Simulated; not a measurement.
# Li3Au, a composed functional: a self-consistent calculation at fixed positions

Program: an electronic-structure code (development build), plane waves with its own PAW datasets. The cell matches entry 1510223 of the Crystallography Open Database, at 1.048 times its volume per atom.

## Input

Lengths are in Å, energies in eV and positions fractional. Keys for the starting density, mixing and convergence are left out.

```yaml
crystal:
  lattice:
    - [0.0, 3.200835, 3.200835]
    - [3.200835, 0.0, 3.200835]
    - [3.200835, 3.200835, 0.0]
  atoms:
    - { symbol: Li, position: [0.25, 0.25, 0.25] }
    - { symbol: Li, position: [0.75, 0.75, 0.75] }
    - { symbol: Li, position: [0.5, 0.5, 0.5] }
    - { symbol: Au, position: [0.0, 0.0, 0.0] }
kpoints:
  mp_grid: { grid: [5, 5, 5], shift: [0.0, 0.0, 0.0] }
magnetization:
  spin_polarized: false
scf:
  occupations: { method: fermi_dirac }
  lower_state_search: "off"
hamiltonian:
  pseudopotentials: { kind: paw }
  xc:
    exchange: { pbe: { weight: 1.0, kappa: 0.873, mu: 0.2141 } }
    correlation: lda
basis:
  ecutwfc: 420
```

## Result

- Free energy: -13859.6240 eV per cell, -3464.9060 eV per atom (its zero depends on the PAW datasets)
- Energy extrapolated to zero smearing: -13859.6048 eV per cell
- Valence electrons: 28
- k-points at the start of the run: 10
- Spin: not polarised

Electrons near each atom are the smooth valence density's integral over a sphere (radii in Å: Li 1.40, Au 1.40). The spheres may overlap, only waves up to 11 Å⁻¹ are summed, and the values aren't ionic charges.

| Atom | Electrons |
|---|---|
| Li 1 | 2.73 |
| Li 2 | 2.73 |
| Li 3 | 2.56 |
| Au 4 | 17.84 |

Long-wave Fourier components of the smooth valence density, as its integral over the cell times exp(-iG·r), in electrons:

| h k l | d, Å | Re | Im |
|---|---|---|---|
| 0 0 1 | 3.696 | 11.7 | 0.00 |
| 0 1 0 | 3.696 | 11.7 | 0.00 |
| 1 0 0 | 3.696 | 11.7 | 0.00 |
| 1 1 1 | 3.696 | 11.7 | 0.00 |
| 0 1 1 | 3.201 | 10.4 | 0.00 |
| 1 0 1 | 3.201 | 10.4 | 0.00 |
| 1 1 0 | 3.201 | 10.4 | 0.00 |
| 0 1 -1 | 2.263 | 13.2 | 0.00 |
| 1 0 -1 | 2.263 | 13.2 | 0.00 |
| 1 1 2 | 2.263 | 13.2 | 0.00 |
| 1 2 1 | 2.263 | 13.2 | 0.00 |
| 1 -1 0 | 2.263 | 13.2 | 0.00 |
| 2 1 1 | 2.263 | 13.2 | 0.00 |
| 0 1 2 | 1.930 | 5.12 | 0.00 |

This state isn't known to be the ground state.
